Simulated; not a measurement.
# K2TeBr6, HSE06: a self-consistent calculation at fixed positions

Program: an electronic-structure code (development build), plane waves with its own PAW datasets. The cell is strained, with displaced atoms. It was generated, and needn't be a real material.

## Input

Lengths are in Å, energies in eV and positions fractional. Keys for the starting density, mixing and convergence are left out.

```yaml
crystal:
  lattice:
    - [-0.033363, 5.416598, 5.305669]
    - [5.377469, -0.062756, 5.335062]
    - [5.365086, 5.433608, -0.050373]
  atoms:
    - { symbol: K, position: [0.247767, 0.245026, 0.251553] }
    - { symbol: K, position: [0.74285, 0.752659, 0.753584] }
    - { symbol: Te, position: [0.00186, 0.989293, 0.997144] }
    - { symbol: Br, position: [0.758594, 0.238759, 0.25133] }
    - { symbol: Br, position: [0.251279, 0.754467, 0.245459] }
    - { symbol: Br, position: [0.244821, 0.747136, 0.756256] }
    - { symbol: Br, position: [0.748996, 0.253785, 0.749615] }
    - { symbol: Br, position: [0.257028, 0.235107, 0.745864] }
    - { symbol: Br, position: [0.748953, 0.75381, 0.248311] }
kpoints:
  mp_grid: { grid: [2, 2, 2], shift: [0, 0, 0] }
magnetization:
  spin_polarized: false
scf:
  occupations: { method: fermi_dirac }
hamiltonian:
  pseudopotentials: { kind: paw }
  xc: hse06
basis:
  ecutwfc: 420
```

## Result

The hybrid ran on the mesh above. Its free energy and density were then corrected to a 3×3×3 mesh, by adding the change that a PBE run showed between the two meshes.

- Free energy: -26780.9957 eV per cell, -2975.6662 eV per atom (its zero depends on the PAW datasets)
- Valence electrons: 76
- k-points at the start of the run: 8
- Spin: not polarised

Electrons near each atom are the smooth valence density's integral over a sphere (radii in Å: K 1.40, Te 1.40, Br 1.40). The spheres may overlap, only waves up to 11 Å⁻¹ are summed, and the values aren't ionic charges.

| Atom | Electrons |
|---|---|
| K 1 | 7.77 |
| K 2 | 7.77 |
| Te 3 | 13.83 |
| Br 4 | 6.08 |
| Br 5 | 6.07 |
| Br 6 | 6.10 |
| Br 7 | 6.06 |
| Br 8 | 6.08 |
| Br 9 | 6.10 |

Long-wave Fourier components of the smooth valence density, as its integral over the cell times exp(-iG·r), in electrons:

| h k l | d, Å | Re | Im |
|---|---|---|---|
| 0 1 0 | 6.271 | 14.9 | 0.87 |
| 0 0 1 | 6.252 | 13.9 | 0.22 |
| 1 0 0 | 6.226 | 13.5 | -0.14 |
| 1 1 1 | 6.175 | 13.8 | 0.93 |
| 1 0 1 | 5.456 | 9.50 | -0.65 |
| 0 1 1 | 5.388 | 9.39 | 1.47 |
| 1 1 0 | 5.345 | 9.39 | 0.09 |
| 1 -1 0 | 3.850 | 14.6 | -0.79 |
| 0 1 -1 | 3.847 | 14.6 | 1.59 |
| 1 1 2 | 3.817 | 14.6 | 1.57 |
| 1 0 -1 | 3.802 | 14.6 | 0.29 |
| 2 1 1 | 3.790 | 14.5 | 1.24 |
| 1 2 1 | 3.787 | 14.6 | 0.56 |
| 1 -1 1 | 3.300 | 10.4 | -0.67 |

This state isn't known to be the ground state.
